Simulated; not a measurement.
# Fe2Br2O6N6, r2SCAN: a self-consistent calculation at fixed positions

Program: an electronic-structure code (development build), plane waves with its own PAW datasets. The cell is a known structure type with other elements put in, at an estimated volume. It was generated, and needn't be a real material.

## Input

Lengths are in Å, energies in eV and positions fractional. Keys for the starting density, mixing and convergence are left out.

```yaml
crystal:
  lattice:
    - [7.270754, 0.0, 0.0]
    - [-3.635377, 6.296659, 0.0]
    - [0.0, 0.0, 6.125094]
  atoms:
    - { symbol: Fe, position: [0.6667, 0.3333, 0.28987] }
    - { symbol: Fe, position: [0.3334, 0.6667, 0.78987] }
    - { symbol: Br, position: [0.6667, 0.3333, 0.6626] }
    - { symbol: Br, position: [0.3334, 0.6667, 0.1626] }
    - { symbol: O, position: [0.8637, 0.7274, 0.0581] }
    - { symbol: O, position: [0.1363, 0.8637, 0.5581] }
    - { symbol: O, position: [0.2726, 0.1363, 0.0581] }
    - { symbol: O, position: [0.1363, 0.2726, 0.5581] }
    - { symbol: O, position: [0.8637, 0.1363, 0.0581] }
    - { symbol: O, position: [0.7274, 0.8637, 0.5581] }
    - { symbol: "N", position: [0.7935, 0.5869, 0.1828] }
    - { symbol: "N", position: [0.2066, 0.7935, 0.6828] }
    - { symbol: "N", position: [0.4131, 0.2066, 0.1828] }
    - { symbol: "N", position: [0.2065, 0.4131, 0.6828] }
    - { symbol: "N", position: [0.7934, 0.2065, 0.1828] }
    - { symbol: "N", position: [0.5869, 0.7934, 0.6828] }
kpoints:
  mp_grid: { grid: [3, 3, 3], shift: [0.0, 0.0, 0.5] }
magnetization:
  spin_polarized: false
scf:
  occupations: { method: fermi_dirac, width: 0.1433 }
  lower_state_search: "off"
hamiltonian:
  pseudopotentials: { kind: paw }
  xc: r2scan
basis:
  ecutwfc: 500
```

## Result

- Free energy: -20265.0552 eV per cell, -1266.5659 eV per atom (its zero depends on the PAW datasets)
- Energy extrapolated to zero smearing: -20265.0359 eV per cell
- Valence electrons: 112
- k-points at the start of the run: 14
- Spin: not polarised

Electrons near each atom are the smooth valence density's integral over a sphere (radii in Å: Fe 1.40, Br 1.40, O 0.95, N 1.02). The spheres may overlap, only waves up to 11 Å⁻¹ are summed, and the values aren't ionic charges.

| Atom | Electrons |
|---|---|
| Fe 1 | 17.42 |
| Fe 2 | 17.42 |
| Br 3 | 6.17 |
| Br 4 | 6.17 |
| O 5 | 6.00 |
| O 6 | 6.00 |
| O 7 | 6.00 |
| O 8 | 6.00 |
| O 9 | 6.00 |
| O 10 | 6.00 |
| N 11 | 5.67 |
| N 12 | 5.67 |
| N 13 | 5.67 |
| N 14 | 5.67 |
| N 15 | 5.67 |
| N 16 | 5.67 |

Long-wave Fourier components of the smooth valence density, as its integral over the cell times exp(-iG·r), in electrons:

| h k l | d, Å | Re | Im |
|---|---|---|---|
| 0 1 0 | 6.297 | -10.3 | 0.00 |
| 1 0 0 | 6.297 | -10.3 | 0.01 |
| 1 -1 0 | 6.297 | -10.3 | 0.01 |
| 0 1 1 | 4.391 | -27.6 | 0.52 |
| 0 1 -1 | 4.391 | 27.6 | 0.52 |
| 1 0 1 | 4.391 | 27.6 | -0.52 |
| 1 0 -1 | 4.391 | -27.6 | -0.51 |
| 1 -1 1 | 4.391 | -27.6 | 0.52 |
| 1 -1 -1 | 4.391 | 27.6 | 0.51 |
| 1 1 0 | 3.635 | 23.1 | -0.01 |
| 1 -2 0 | 3.635 | 23.1 | -0.01 |
| 2 -1 0 | 3.635 | 23.1 | -0.02 |
| 0 2 0 | 3.148 | -33.8 | 0.00 |
| 2 0 0 | 3.148 | -33.8 | 0.01 |

This state isn't known to be the ground state.
